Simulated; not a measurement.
# In3Dy3Pt3, PBE: a self-consistent calculation at fixed positions

Program: an electronic-structure code (development build), plane waves with its own PAW datasets. The cell is strained, with displaced atoms. It was generated, and needn't be a real material.

## Input

Lengths are in Å, energies in eV and positions fractional. Keys for the starting density, mixing and convergence are left out.

```yaml
crystal:
  lattice:
    - [3.633894, 6.941156, -0.189722]
    - [-3.831015, 7.054964, -0.229136]
    - [0.020019, -0.122828, 3.869805]
  atoms:
    - { symbol: In, position: [0.256719, 0.757441, 0.951134] }
    - { symbol: In, position: [0.764853, 0.9928, 0.990413] }
    - { symbol: In, position: [0.991957, 0.24379, 0.978096] }
    - { symbol: Dy, position: [0.564106, 0.403393, 0.534337] }
    - { symbol: Dy, position: [0.428296, 0.972855, 0.500864] }
    - { symbol: Dy, position: [0.009294, 0.579313, 0.540021] }
    - { symbol: Pt, position: [0.341237, 0.344002, 0.039642] }
    - { symbol: Pt, position: [0.644128, 0.709183, 0.017882] }
    - { symbol: Pt, position: [0.013976, 0.983481, 0.537554] }
kpoints:
  mp_grid: { grid: [3, 3, 5], shift: [0.5, 0.5, 0.0] }
magnetization:
  spin_polarized: false
scf:
  occupations: { method: fermi_dirac }
  lower_state_search: "off"
hamiltonian:
  pseudopotentials: { kind: paw }
  xc: pbe
basis:
  ecutwfc: 420
```

## Result

- Free energy: -86174.6874 eV per cell, -9574.9653 eV per atom (its zero depends on the PAW datasets)
- Energy extrapolated to zero smearing: -86173.5185 eV per cell
- Valence electrons: 153
- k-points at the start of the run: 23
- Spin: not polarised

Electrons near each atom are the smooth valence density's integral over a sphere (radii in Å: In 1.40, Dy 1.40, Pt 1.40). The spheres may overlap, only waves up to 11 Å⁻¹ are summed, and the values aren't ionic charges.

| Atom | Electrons |
|---|---|
| In 1 | 11.77 |
| In 2 | 11.59 |
| In 3 | 11.53 |
| Dy 4 | 17.95 |
| Dy 5 | 18.02 |
| Dy 6 | 17.90 |
| Pt 7 | 16.99 |
| Pt 8 | 17.05 |
| Pt 9 | 17.24 |

Long-wave Fourier components of the smooth valence density, as the integral over the cell of the density times exp(-iG·r), in electrons:

| h k l | d, Å | Re | Im |
|---|---|---|---|
| 1 1 0 | 6.986 | 0.77 | 3.96 |
| 0 1 0 | 6.663 | 2.62 | 5.80 |
| 1 0 0 | 6.505 | -5.34 | -3.56 |
| 1 2 0 | 4.003 | 17.6 | -23.4 |
| 2 1 0 | 3.901 | 11.0 | 4.64 |
| 0 0 1 | 3.864 | -3.47 | 9.84 |
| 1 -1 0 | 3.731 | 10.3 | -1.74 |
| 2 2 0 | 3.493 | 15.5 | 7.40 |
| 1 1 -1 | 3.473 | -5.58 | -8.94 |
| 0 1 -1 | 3.398 | -0.30 | -0.49 |
| 1 0 -1 | 3.353 | -5.20 | -4.07 |
| 0 2 0 | 3.331 | 13.4 | 14.4 |
| 1 1 1 | 3.297 | -5.05 | 5.94 |
| 1 0 1 | 3.293 | -5.38 | 9.71 |

This state isn't known to be the ground state. Spin polarisation was switched off, and a magnetic state may lie much lower.
